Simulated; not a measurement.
# BrH2, r2SCAN: a self-consistent calculation at fixed positions

Program: an electronic-structure code (development build), plane waves with its own PAW datasets. The cell is a known structure type with other elements put in, at an estimated volume. It was generated, and needn't be a real material.

## Input

Lengths are in Å, energies in eV and positions fractional. Keys for the starting density, mixing and convergence are left out.

```yaml
crystal:
  lattice:
    - [0.0, 2.694175, 2.694175]
    - [2.694175, 0.0, 2.694175]
    - [2.694175, 2.694175, 0.0]
  atoms:
    - { symbol: Br, position: [0.0, 0.0, 0.0] }
    - { symbol: H, position: [0.25, 0.25, 0.25] }
    - { symbol: H, position: [0.75, 0.75, 0.75] }
kpoints:
  mp_grid: { grid: [6, 6, 6], shift: [0.0, 0.0, 0.0] }
magnetization:
  spin_polarized: false
scf:
  occupations: { method: fermi_dirac, width: 0.0224 }
  lower_state_search: "off"
hamiltonian:
  pseudopotentials: { kind: paw }
  xc: r2scan
basis:
  ecutwfc: 500
```

## Result

- Free energy: -2821.4566 eV per cell, -940.4855 eV per atom (its zero depends on the PAW datasets)
- Energy extrapolated to zero smearing: -2821.4565 eV per cell
- Valence electrons: 9
- k-points at the start of the run: 16
- Spin: not polarised

Electrons near each atom are the smooth valence density's integral over a sphere (radii in Å: Br 1.40, H 0.66). The spheres may overlap, only waves up to 11 Å⁻¹ are summed, and the values aren't ionic charges.

| Atom | Electrons |
|---|---|
| Br 1 | 5.89 |
| H 2 | 0.45 |
| H 3 | 0.45 |

Long-wave Fourier components of the smooth valence density, as its integral over the cell times exp(-iG·r), in electrons:

| h k l | d, Å | Re | Im |
|---|---|---|---|
| 1 1 1 | 3.111 | 2.96 | 0.00 |
| 0 0 1 | 3.111 | 2.96 | 0.00 |
| 0 1 0 | 3.111 | 2.96 | 0.00 |
| 1 0 0 | 3.111 | 2.96 | 0.00 |
| 0 1 1 | 2.694 | 1.16 | 0.00 |
| 1 0 1 | 2.694 | 1.16 | 0.00 |
| 1 1 0 | 2.694 | 1.16 | 0.00 |
| 1 1 2 | 1.905 | 1.15 | 0.00 |
| 1 -1 0 | 1.905 | 1.15 | 0.00 |
| 1 2 1 | 1.905 | 1.15 | 0.00 |
| 2 1 1 | 1.905 | 1.15 | 0.00 |
| 0 1 -1 | 1.905 | 1.15 | 0.00 |
| 1 0 -1 | 1.905 | 1.15 | 0.00 |
| 1 -1 1 | 1.625 | 0.04 | 0.00 |

This state isn't known to be the ground state.
